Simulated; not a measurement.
# Pd2Dy2Mn2Se6, a composed functional: a self-consistent calculation at fixed positions

Program: an electronic-structure code (development build), plane waves with its own PAW datasets. The cell is a slab in vacuum. It was generated, and needn't be a real material.

## Input

Lengths are in Å, energies in eV and positions fractional. Keys for the starting density, mixing and convergence are left out.

```yaml
crystal:
  lattice:
    - [10.524829, 0.0, 0.0]
    - [0.009294, 4.018382, 0.0]
    - [0.0, 0.0, 16.186676]
  atoms:
    - { symbol: Pd, position: [0.760095, 0.801284, 0.079511] }
    - { symbol: Pd, position: [0.251113, 0.401678, 0.053247] }
    - { symbol: Dy, position: [0.028016, 0.388567, 0.293094] }
    - { symbol: Dy, position: [0.522191, 0.252895, 0.293109] }
    - { symbol: Mn, position: [0.74337, 0.7645, 0.334568] }
    - { symbol: Mn, position: [0.246076, 0.838397, 0.272483] }
    - { symbol: Se, position: [0.918553, 0.837977, 0.408556] }
    - { symbol: Se, position: [0.436573, 0.819738, 0.183194] }
    - { symbol: Se, position: [0.029381, 0.897596, 0.17877] }
    - { symbol: Se, position: [0.559545, 0.817571, 0.41223] }
    - { symbol: Se, position: [0.744129, 0.266071, 0.244595] }
    - { symbol: Se, position: [0.236181, 0.383135, 0.344631] }
kpoints:
  mp_grid: { grid: [2, 5, 1], shift: [0.0, 0.5, 0.0] }
magnetization:
  spin_polarized: false
scf:
  occupations: { method: fermi_dirac }
  lower_state_search: "off"
hamiltonian:
  pseudopotentials: { kind: paw }
  xc: { exchange: { rpw86: 0.29, pbe: 0.71 }, correlation: pbe }
basis:
  ecutwfc: 420
```

## Result

- Free energy: -75897.9466 eV per cell, -6324.8289 eV per atom (its zero depends on the PAW datasets)
- Energy extrapolated to zero smearing: -75897.0657 eV per cell
- Valence electrons: 202
- k-points at the start of the run: 6
- Spin: not polarised

Electrons near each atom are the smooth valence density's integral over a sphere (radii in Å: Pd 1.40, Dy 1.40, Mn 1.40, Se 1.40). The spheres may overlap, only waves up to 11 Å⁻¹ are summed, and the values aren't ionic charges.

| Atom | Electrons |
|---|---|
| Pd 1 | 16.86 |
| Pd 2 | 16.84 |
| Dy 3 | 18.16 |
| Dy 4 | 18.13 |
| Mn 5 | 14.70 |
| Mn 6 | 14.58 |
| Se 7 | 15.05 |
| Se 8 | 14.98 |
| Se 9 | 14.94 |
| Se 10 | 15.06 |
| Se 11 | 15.14 |
| Se 12 | 15.43 |

Long-wave Fourier components of the smooth valence density, as its integral over the cell times exp(-iG·r), in electrons:

| h k l | d, Å | Re | Im |
|---|---|---|---|
| 0 0 1 | 16.187 | -9.52 | -154 |
| 1 0 0 | 10.525 | 1.44 | 3.70 |
| 1 0 1 | 8.824 | 3.80 | -13.1 |
| 1 0 -1 | 8.824 | 0.34 | -10.6 |
| 0 0 2 | 8.093 | -56.8 | 27.6 |
| 1 0 2 | 6.416 | -7.73 | 2.97 |
| 1 0 -2 | 6.416 | 7.03 | 6.50 |
| 0 0 3 | 5.396 | 40.9 | -3.25 |
| 2 0 0 | 5.262 | -12.4 | -6.09 |
| 2 0 1 | 5.005 | -33.1 | 7.90 |
| 2 0 -1 | 5.005 | -18.1 | 5.23 |
| 1 0 3 | 4.801 | 12.3 | -6.90 |
| 1 0 -3 | 4.801 | -11.6 | -4.36 |
| 2 0 2 | 4.412 | -4.67 | 19.3 |

This state isn't known to be the ground state.
